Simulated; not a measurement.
# F8Pr4Hg2, a composed functional: a self-consistent calculation at fixed positions

Program: an electronic-structure code (development build), plane waves with its own PAW datasets. The cell is a known structure type with other elements put in, at an estimated volume. It was generated, and needn't be a real material.

## Input

Lengths are in Å, energies in eV and positions fractional. Keys for the starting density, mixing and convergence are left out.

```yaml
crystal:
  lattice:
    - [5.59400345, 0.0, 0.0]
    - [2.79700173, -6.7916529, 0.0]
    - [0.0, 0.0, -5.66752432]
  atoms:
    - { symbol: F, position: [0.329, 0.342, 0.5] }
    - { symbol: F, position: [0.171, 0.658, 0.0] }
    - { symbol: F, position: [0.671, 0.658, 0.5] }
    - { symbol: F, position: [0.829, 0.342, 0.0] }
    - { symbol: Pr, position: [0.134, 0.732, 0.516] }
    - { symbol: Pr, position: [0.366, 0.268, 0.016] }
    - { symbol: Pr, position: [0.866, 0.268, 0.484] }
    - { symbol: Pr, position: [0.634, 0.732, 0.984] }
    - { symbol: Hg, position: [0.5, 0.0, 0.5] }
    - { symbol: Hg, position: [0.0, 0.0, 0.0] }
    - { symbol: F, position: [0.668, 0.164, 0.75] }
    - { symbol: F, position: [0.832, 0.836, 0.25] }
    - { symbol: F, position: [0.332, 0.836, 0.25] }
    - { symbol: F, position: [0.168, 0.164, 0.75] }
kpoints:
  mp_grid: { grid: [4, 3, 3], shift: [0.5, 0.5, 0.0] }
magnetization:
  spin_polarized: false
scf:
  occupations: { method: fermi_dirac }
  lower_state_search: "off"
hamiltonian:
  pseudopotentials: { kind: paw }
  xc: { exchange: rpbe, correlation: lyp }
basis:
  ecutwfc: 420
```

## Result

- Free energy: -61871.5484 eV per cell, -4419.3963 eV per atom (its zero depends on the PAW datasets)
- Energy extrapolated to zero smearing: -61870.6555 eV per cell
- Valence electrons: 148
- k-points at the start of the run: 12
- Spin: not polarised

Electrons near each atom are the smooth valence density's integral over a sphere (radii in Å: F 0.96, Pr 1.40, Hg 1.40). The spheres may overlap, only waves up to 11 Å⁻¹ are summed, and the values aren't ionic charges.

| Atom | Electrons |
|---|---|
| F 1 | 6.72 |
| F 2 | 6.72 |
| F 3 | 6.72 |
| F 4 | 6.72 |
| Pr 5 | 10.58 |
| Pr 6 | 10.58 |
| Pr 7 | 10.58 |
| Pr 8 | 10.58 |
| Hg 9 | 18.90 |
| Hg 10 | 18.90 |
| F 11 | 6.87 |
| F 12 | 6.87 |
| F 13 | 6.87 |
| F 14 | 6.87 |

Long-wave Fourier components of the smooth valence density, as its integral over the cell times exp(-iG·r), in electrons:

| h k l | d, Å | Re | Im |
|---|---|---|---|
| 0 1 0 | 6.792 | 30.7 | 0.00 |
| 0 1 1 | 4.351 | 17.9 | 0.00 |
| 0 1 -1 | 4.351 | -17.9 | 0.00 |
| 1 0 1 | 3.821 | 21.3 | 0.00 |
| 1 0 -1 | 3.821 | 21.3 | 0.00 |
| 1 1 1 | 3.821 | 21.3 | 0.00 |
| 1 1 -1 | 3.821 | 21.3 | 0.00 |
| 0 2 0 | 3.396 | -18.5 | 0.00 |
| 1 -1 1 | 2.990 | 21.5 | 0.00 |
| 1 -1 -1 | 2.990 | 21.5 | 0.00 |
| 1 2 1 | 2.990 | 21.5 | 0.00 |
| 1 2 -1 | 2.990 | 21.5 | 0.00 |
| 0 2 1 | 2.913 | 19.2 | 0.00 |
| 0 2 -1 | 2.913 | -19.2 | 0.00 |

This state isn't known to be the ground state.
